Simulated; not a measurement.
# Lu2Si2Al, LDA: a self-consistent calculation at fixed positions

Program: an electronic-structure code (development build), plane waves with its own PAW datasets. The cell is strained, with displaced atoms. It was generated, and needn't be a real material.

## Input

Lengths are in Å, energies in eV and positions fractional. Keys for the starting density, mixing and convergence are left out.

```yaml
crystal:
  lattice:
    - [-0.021044, -0.001594, 3.991869]
    - [4.135909, -2.838005, 1.97493]
    - [4.155425, 2.835733, -2.019195]
  atoms:
    - { symbol: Lu, position: [0.514804, 0.703365, 0.718888] }
    - { symbol: Lu, position: [0.497708, 0.291677, 0.291814] }
    - { symbol: Si, position: [0.815394, 0.710178, 0.313198] }
    - { symbol: Si, position: [0.226023, 0.284842, 0.705805] }
    - { symbol: Al, position: [0.997412, 0.00532, 0.004419] }
kpoints:
  mp_grid: { grid: [6, 4, 4], shift: [0.0, 0.5, 0.5] }
magnetization:
  spin_polarized: false
scf:
  occupations: { method: gaussian, width: 0.0225 }
  lower_state_search: "off"
hamiltonian:
  pseudopotentials: { kind: paw }
  xc: lda
basis:
  ecutwfc: 420
```

## Result

- Free energy: -30719.8069 eV per cell, -6143.9614 eV per atom (its zero depends on the PAW datasets)
- Energy extrapolated to zero smearing: -30719.8067 eV per cell
- Valence electrons: 61
- k-points at the start of the run: 48
- Spin: not polarised

Electrons near each atom are the smooth valence density's integral over a sphere (radii in Å: Lu 1.40, Si 1.40, Al 1.40). The spheres may overlap, only waves up to 11 Å⁻¹ are summed, and the values aren't ionic charges.

| Atom | Electrons |
|---|---|
| Lu 1 | 23.02 |
| Lu 2 | 23.02 |
| Si 3 | 3.59 |
| Si 4 | 3.61 |
| Al 5 | 2.20 |

Long-wave Fourier components of the smooth valence density, as its integral over the cell times exp(-iG·r), in electrons:

| h k l | d, Å | Re | Im |
|---|---|---|---|
| 0 1 0 | 4.683 | -11.1 | -0.25 |
| 0 0 1 | 4.680 | -9.58 | 0.37 |
| 0 1 1 | 4.146 | -29.7 | 0.37 |
| 1 0 -1 | 3.612 | 8.15 | 0.24 |
| 1 1 0 | 3.582 | 5.99 | 0.18 |
| 1 1 -1 | 3.266 | -34.5 | -0.39 |
| 1 0 0 | 3.263 | -34.5 | 1.33 |
| 0 1 -1 | 2.836 | 31.9 | 1.50 |
| 1 0 -2 | 2.576 | 27.8 | 0.76 |
| 1 -1 -1 | 2.575 | 26.7 | -0.57 |
| 1 2 0 | 2.555 | 27.5 | -0.25 |
| 1 1 1 | 2.553 | 28.4 | -1.68 |
| 0 2 1 | 2.485 | 21.3 | -0.06 |
| 0 1 2 | 2.484 | 19.9 | -1.01 |

This state isn't known to be the ground state.
